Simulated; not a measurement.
# Sr2W2I2Ga, a composed functional: a self-consistent calculation at fixed positions

Program: an electronic-structure code (development build), plane waves with its own PAW datasets. The cell is a crystal's, with a point defect. It was generated, and needn't be a real material.

## Input

Lengths are in Å, energies in eV and positions fractional. Keys for the starting density, mixing and convergence are left out.

```yaml
crystal:
  lattice:
    - [4.672725, 0.003145, 0.010301]
    - [0.003145, 4.656931, -0.018162]
    - [0.019914, -0.035111, 9.035338]
  atoms:
    - { symbol: Sr, position: [0.961608, 0.475253, 0.172834] }
    - { symbol: Sr, position: [0.534665, 0.97758, 0.792315] }
    - { symbol: W, position: [0.985691, 0.974735, 0.012706] }
    - { symbol: W, position: [0.462078, 0.538705, 0.987203] }
    - { symbol: I, position: [0.019194, 0.503957, 0.695796] }
    - { symbol: I, position: [0.461596, 0.050529, 0.302444] }
    - { symbol: Ga, position: [0.892237, 0.049655, 0.485405] }
kpoints:
  mp_grid: { grid: [4, 4, 2], shift: [0.5, 0.5, 0.5] }
magnetization:
  spin_polarized: false
scf:
  occupations: { method: gaussian, width: 0.2315 }
  lower_state_search: "off"
hamiltonian:
  pseudopotentials: { kind: paw }
  xc: { exchange: r2scan, correlation: pbe }
basis:
  ecutwfc: 500
```

## Result

- Free energy: -46734.0666 eV per cell, -6676.2952 eV per atom (its zero depends on the PAW datasets)
- Energy extrapolated to zero smearing: -46733.9649 eV per cell
- Valence electrons: 95
- k-points at the start of the run: 16
- Spin: not polarised

Electrons near each atom are the smooth valence density's integral over a sphere (radii in Å: Sr 1.40, W 1.40, I 1.40, Ga 1.40). The spheres may overlap, only waves up to 11 Å⁻¹ are summed, and the values aren't ionic charges.

| Atom | Electrons |
|---|---|
| Sr 1 | 8.39 |
| Sr 2 | 8.29 |
| W 3 | 12.28 |
| W 4 | 12.26 |
| I 5 | 15.09 |
| I 6 | 15.14 |
| Ga 7 | 11.84 |

Long-wave Fourier components of the smooth valence density, as its integral over the cell times exp(-iG·r), in electrons:

| h k l | d, Å | Re | Im |
|---|---|---|---|
| 0 0 1 | 9.035 | 9.74 | -0.46 |
| 1 0 0 | 4.673 | 9.02 | 3.58 |
| 0 1 0 | 4.657 | 9.90 | -2.95 |
| 0 0 2 | 4.518 | 0.92 | -0.41 |
| 1 0 1 | 4.158 | -7.50 | 4.38 |
| 0 1 -1 | 4.152 | -4.53 | 22.3 |
| 1 0 -1 | 4.143 | -6.27 | -15.2 |
| 0 1 1 | 4.126 | -16.8 | -5.98 |
| 1 1 0 | 3.301 | -6.66 | 6.21 |
| 1 -1 0 | 3.296 | -9.47 | 7.81 |
| 0 1 -2 | 3.255 | 6.13 | -16.3 |
| 1 0 2 | 3.255 | 9.42 | -15.0 |
| 1 0 -2 | 3.241 | 8.35 | 27.0 |
| 0 1 2 | 3.230 | 9.39 | 21.6 |

This state isn't known to be the ground state.
